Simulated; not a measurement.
# Sr2F2Bi2S4, a composed functional: a self-consistent calculation at fixed positions

Program: an electronic-structure code (development build), plane waves with its own PAW datasets. The cell is strained, with displaced atoms. It was generated, and needn't be a real material.

## Input

Lengths are in Å, energies in eV and positions fractional. Keys for the starting density, mixing and convergence are left out.

```yaml
crystal:
  lattice:
    - [4.206949, 0.034965, 0.006517]
    - [0.034965, 4.157826, -0.084628]
    - [0.022072, -0.286602, 13.530414]
  atoms:
    - { symbol: Sr, position: [0.233009, 0.253187, 0.086554] }
    - { symbol: Sr, position: [0.774545, 0.764082, 0.907563] }
    - { symbol: F, position: [0.756297, 0.237687, 0.009574] }
    - { symbol: F, position: [0.153389, 0.715942, 0.00072] }
    - { symbol: Bi, position: [0.220125, 0.272399, 0.629755] }
    - { symbol: Bi, position: [0.739544, 0.716191, 0.375949] }
    - { symbol: S, position: [0.230639, 0.202253, 0.370005] }
    - { symbol: S, position: [0.796722, 0.812219, 0.619975] }
    - { symbol: S, position: [0.306932, 0.247082, 0.810466] }
    - { symbol: S, position: [0.711767, 0.755021, 0.197052] }
kpoints:
  mp_grid: { grid: [4, 4, 2], shift: [0.5, 0.5, 0.5] }
magnetization:
  spin_polarized: false
scf:
  occupations: { method: fermi_dirac }
  lower_state_search: "off"
hamiltonian:
  pseudopotentials: { kind: paw }
  xc: { exchange: r2scan, correlation: pbe }
basis:
  ecutwfc: 500
```

## Result

- Free energy: -37183.8314 eV per cell, -3718.3831 eV per atom (its zero depends on the PAW datasets)
- Energy extrapolated to zero smearing: -37183.8309 eV per cell
- Valence electrons: 88
- k-points at the start of the run: 16
- Spin: not polarised

Electrons near each atom are the smooth valence density's integral over a sphere (radii in Å: Sr 1.40, F 0.96, Bi 1.40, S 1.32). The spheres may overlap, only waves up to 11 Å⁻¹ are summed, and the values aren't ionic charges.

| Atom | Electrons |
|---|---|
| Sr 1 | 8.07 |
| Sr 2 | 8.17 |
| F 3 | 6.81 |
| F 4 | 6.84 |
| Bi 5 | 12.61 |
| Bi 6 | 12.59 |
| S 7 | 5.22 |
| S 8 | 5.28 |
| S 9 | 5.38 |
| S 10 | 5.38 |

Long-wave Fourier components of the smooth valence density, as the integral over the cell of the density times exp(-iG·r), in electrons:

| h k l | d, Å | Re | Im |
|---|---|---|---|
| 0 0 1 | 13.522 | 5.67 | -0.19 |
| 0 0 2 | 6.761 | 11.9 | -0.18 |
| 0 0 3 | 4.507 | 25.0 | -1.09 |
| 1 0 0 | 4.207 | 6.03 | 1.23 |
| 0 1 0 | 4.155 | -1.10 | -0.41 |
| 1 0 1 | 4.021 | 12.1 | 2.42 |
| 0 1 -1 | 4.019 | -9.23 | -1.62 |
| 1 0 -1 | 4.012 | -7.30 | -1.55 |
| 0 1 1 | 3.926 | 9.37 | 0.25 |
| 0 1 -2 | 3.607 | 17.1 | 0.83 |
| 1 0 2 | 3.578 | -10.6 | -1.61 |
| 1 0 -2 | 3.566 | 22.2 | 4.43 |
| 0 1 2 | 3.476 | -18.2 | -0.11 |
| 0 0 4 | 3.380 | -17.6 | -1.57 |

This state isn't known to be the ground state.
